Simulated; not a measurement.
# Hg2O4K4, r2SCAN: a self-consistent calculation at fixed positions

Program: an electronic-structure code (development build), plane waves with its own PAW datasets. The cell is a slab in vacuum. It was generated, and needn't be a real material.

## Input

Lengths are in Å, energies in eV and positions fractional. Keys for the starting density, mixing and convergence are left out.

```yaml
crystal:
  lattice:
    - [3.904652, 0.0, 0.0]
    - [-1.93532, 7.015081, 0.0]
    - [0.0, 0.0, 22.97381329]
  atoms:
    - { symbol: Hg, position: [0.035119, 0.053209, 0.42009494] }
    - { symbol: Hg, position: [0.108233, 0.191332, 0.58527653] }
    - { symbol: O, position: [0.215313, 0.342759, 0.40238769] }
    - { symbol: O, position: [0.259716, 0.466294, 0.55397999] }
    - { symbol: O, position: [0.909456, 0.812485, 0.43075834] }
    - { symbol: O, position: [0.011912, 0.969841, 0.59942878] }
    - { symbol: K, position: [0.310471, 0.686481, 0.36998647] }
    - { symbol: K, position: [0.419515, 0.843423, 0.52940054] }
    - { symbol: K, position: [0.690465, 0.448428, 0.47112543] }
    - { symbol: K, position: [0.781549, 0.595087, 0.63001353] }
kpoints:
  mp_grid: { grid: [5, 3, 1], shift: [0.0, 0.5, 0.0] }
magnetization:
  spin_polarized: false
scf:
  occupations: { method: fermi_dirac }
  lower_state_search: "off"
hamiltonian:
  pseudopotentials: { kind: paw }
  xc: r2scan
efield:
  axis: 3
  dipole_correction: true
basis:
  ecutwfc: 500
```

## Result

- Free energy: -36095.4715 eV per cell, -3609.5472 eV per atom (its zero depends on the PAW datasets)
- Energy extrapolated to zero smearing: -36095.4698 eV per cell
- Valence electrons: 100
- k-points at the start of the run: 8
- Spin: not polarised

Electrons near each atom are the smooth valence density's integral over a sphere (radii in Å: Hg 1.40, O 0.95, K 1.40). The spheres may overlap, only waves up to 11 Å⁻¹ are summed, and the values aren't ionic charges.

| Atom | Electrons |
|---|---|
| Hg 1 | 19.35 |
| Hg 2 | 19.82 |
| O 3 | 5.58 |
| O 4 | 5.61 |
| O 5 | 5.90 |
| O 6 | 6.11 |
| K 7 | 7.90 |
| K 8 | 7.88 |
| K 9 | 7.94 |
| K 10 | 7.85 |

Long-wave Fourier components of the smooth valence density, as its integral over the cell times exp(-iG·r), in electrons:

| h k l | d, Å | Re | Im |
|---|---|---|---|
| 0 0 1 | 22.974 | -85.0 | 0.08 |
| 0 0 2 | 11.487 | 47.0 | 0.13 |
| 0 0 3 | 7.658 | -3.17 | -0.69 |
| 0 1 0 | 7.015 | 9.95 | -7.15 |
| 0 1 1 | 6.709 | -4.28 | 4.65 |
| 0 1 -1 | 6.709 | -14.6 | 9.99 |
| 0 1 2 | 5.987 | -1.02 | -2.28 |
| 0 1 -2 | 5.987 | 15.3 | -11.0 |
| 0 0 4 | 5.744 | -29.4 | 1.33 |
| 0 1 3 | 5.173 | 6.26 | -1.82 |
| 0 1 -3 | 5.173 | -9.54 | 7.64 |
| 0 0 5 | 4.595 | 42.1 | -1.62 |
| 0 1 4 | 4.444 | -11.8 | 8.65 |
| 0 1 -4 | 4.444 | -1.95 | 0.51 |

This state isn't known to be the ground state.
